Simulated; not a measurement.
# CaCuS2, HSE06: a self-consistent calculation at fixed positions

Program: an electronic-structure code (development build), plane waves with its own PAW datasets. The cell is a known structure type with other elements put in, at an estimated volume. It was generated, and needn't be a real material.

## Input

Lengths are in Å, energies in eV and positions fractional. Keys for the starting density, mixing and convergence are left out.

```yaml
crystal:
  lattice:
    - [3.60649673, 0.0, 0.0]
    - [-1.80324836, 3.12332533, 0.0]
    - [-1.80324836, 1.04110877, 6.54647919]
  atoms:
    - { symbol: Ca, position: [0.5, 0.5, 0.5] }
    - { symbol: Cu, position: [0.0, 0.0, 0.0], spin: 1.0 }
    - { symbol: S, position: [0.2667, 0.7333, 0.8001] }
    - { symbol: S, position: [0.7333, 0.2667, 0.1999] }
kpoints:
  mp_grid: { grid: [6, 6, 3], shift: [0, 0, 0] }
magnetization:
  spin_polarized: true
scf:
  occupations: { method: fermi_dirac }
hamiltonian:
  pseudopotentials: { kind: paw }
  xc: hse06
basis:
  ecutwfc: 420
```

## Result

- Free energy: -10250.4974 eV per cell, -2562.6243 eV per atom (its zero depends on the PAW datasets)
- Energy extrapolated to zero smearing: -10250.4928 eV per cell
- Valence electrons: 41
- k-points at the start of the run: 34
- Spin: collinear
- Total spin moment of the cell: about 1.0 μB

Electrons near each atom are the smooth valence density's integral over a sphere (radii in Å: Ca 1.40, Cu 1.40, S 1.32). The spheres may overlap, only waves up to 11 Å⁻¹ are summed, and the values aren't ionic charges. The spin moments are the program's own, from other spheres that don't overlap.

| Atom | Electrons | Spin moment, μB |
|---|---|---|
| Ca 1 | 8.44 | 0.02 |
| Cu 2 | 18.44 | 0.55 |
| S 3 | 5.43 | 0.16 |
| S 4 | 5.43 | 0.16 |

Long-wave Fourier components of the smooth valence density, as its integral over the cell times exp(-iG·r), in electrons:

| h k l | d, Å | Re | Im |
|---|---|---|---|
| 0 0 1 | 6.546 | 12.5 | 0.00 |
| 0 0 2 | 3.273 | 15.9 | 0.00 |
| 1 0 0 | 3.085 | 8.36 | 0.00 |
| 0 1 0 | 3.085 | 8.36 | 0.00 |
| 1 -1 -1 | 3.085 | 8.37 | 0.00 |
| 1 0 -1 | 2.976 | 14.8 | 0.00 |
| 0 1 1 | 2.976 | 14.8 | 0.00 |
| 1 -1 0 | 2.976 | 14.8 | 0.00 |
| 1 0 1 | 2.635 | 22.3 | 0.00 |
| 1 -1 -2 | 2.635 | 22.5 | 0.00 |
| 0 1 -1 | 2.635 | 22.3 | 0.00 |
| 1 0 -2 | 2.445 | 6.83 | 0.00 |
| 0 1 2 | 2.445 | 6.83 | 0.00 |
| 1 -1 1 | 2.445 | 6.82 | 0.00 |

This state isn't known to be the ground state.
